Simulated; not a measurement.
# InO2H5C, a composed functional: a self-consistent calculation at fixed positions

Program: an electronic-structure code (development build), plane waves with its own PAW datasets. The system is an isolated atom, molecule or cluster in a periodic box.

## Input

Lengths are in Å, energies in eV and positions fractional. Keys for the starting density, mixing and convergence are left out.

```yaml
crystal:
  lattice:
    - [13.572657, 0.0, 0.0]
    - [0.0, 13.572657, 0.0]
    - [0.0, 0.0, 13.572657]
  atoms:
    - { symbol: In, position: [0.5, 0.5, 0.5] }
    - { symbol: O, position: [0.631040836, 0.5, 0.553833779] }
    - { symbol: H, position: [0.634344865, 0.5, 0.625285381] }
    - { symbol: O, position: [0.434479582, 0.613484693, 0.553833779] }
    - { symbol: H, position: [0.432827567, 0.616346066, 0.625285381] }
    - { symbol: C, position: [0.432752643, 0.38352416, 0.55525269] }
    - { symbol: H, position: [0.434899579, 0.387242763, 0.635446337] }
    - { symbol: H, position: [0.356436528, 0.382647044, 0.530261899] }
    - { symbol: H, position: [0.470151095, 0.316993908, 0.530261899] }
kpoints:
  mp_grid: { grid: [1, 1, 1], shift: [0, 0, 0] }
magnetization:
  spin_polarized: false
scf:
  occupations: { method: fermi_dirac }
hamiltonian:
  pseudopotentials: { kind: paw }
  xc:
    exchange: pbe
    correlation: pbe
    exx: { coeff: 0.29, omega: 0.317 }
basis:
  ecutwfc: 420
```

## Result

- Free energy: -7064.5581 eV per cell, -784.9509 eV per atom (its zero depends on the PAW datasets)
- Valence electrons: 34
- k-points at the start of the run: 1
- Spin: not polarised

Electrons near each atom are the smooth valence density's integral over a sphere (radii in Å: In 1.40, O 0.95, H 0.66, C 1.06). The spheres may overlap, only waves up to 11 Å⁻¹ are summed, and the values aren't ionic charges.

| Atom | Electrons |
|---|---|
| In 1 | 12.08 |
| O 2 | 5.90 |
| H 3 | 1.04 |
| O 4 | 5.90 |
| H 5 | 1.04 |
| C 6 | 4.51 |
| H 7 | 0.86 |
| H 8 | 0.87 |
| H 9 | 0.87 |

Long-wave Fourier components of the smooth valence density, as its integral over the cell times exp(-iG·r), in electrons:

| h k l | d, Å | Re | Im |
|---|---|---|---|
| 0 0 1 | 13.573 | -31.5 | 7.87 |
| 0 1 0 | 13.573 | -29.3 | -0.12 |
| 1 0 0 | 13.573 | -29.4 | -0.57 |
| 0 1 1 | 9.597 | 27.2 | -6.32 |
| 0 1 -1 | 9.597 | 27.4 | 6.46 |
| 1 0 1 | 9.597 | 27.5 | -5.89 |
| 1 0 -1 | 9.597 | 27.2 | 6.88 |
| 1 1 0 | 9.597 | 25.2 | -1.00 |
| 1 -1 0 | 9.597 | 25.4 | -0.92 |
| 1 1 1 | 7.836 | -23.0 | 6.06 |
| 1 1 -1 | 7.836 | -24.1 | -4.15 |
| 1 -1 1 | 7.836 | -23.4 | 5.88 |
| 1 -1 -1 | 7.836 | -24.0 | -4.25 |
| 0 0 2 | 6.786 | 25.1 | -13.2 |

This state isn't known to be the ground state.
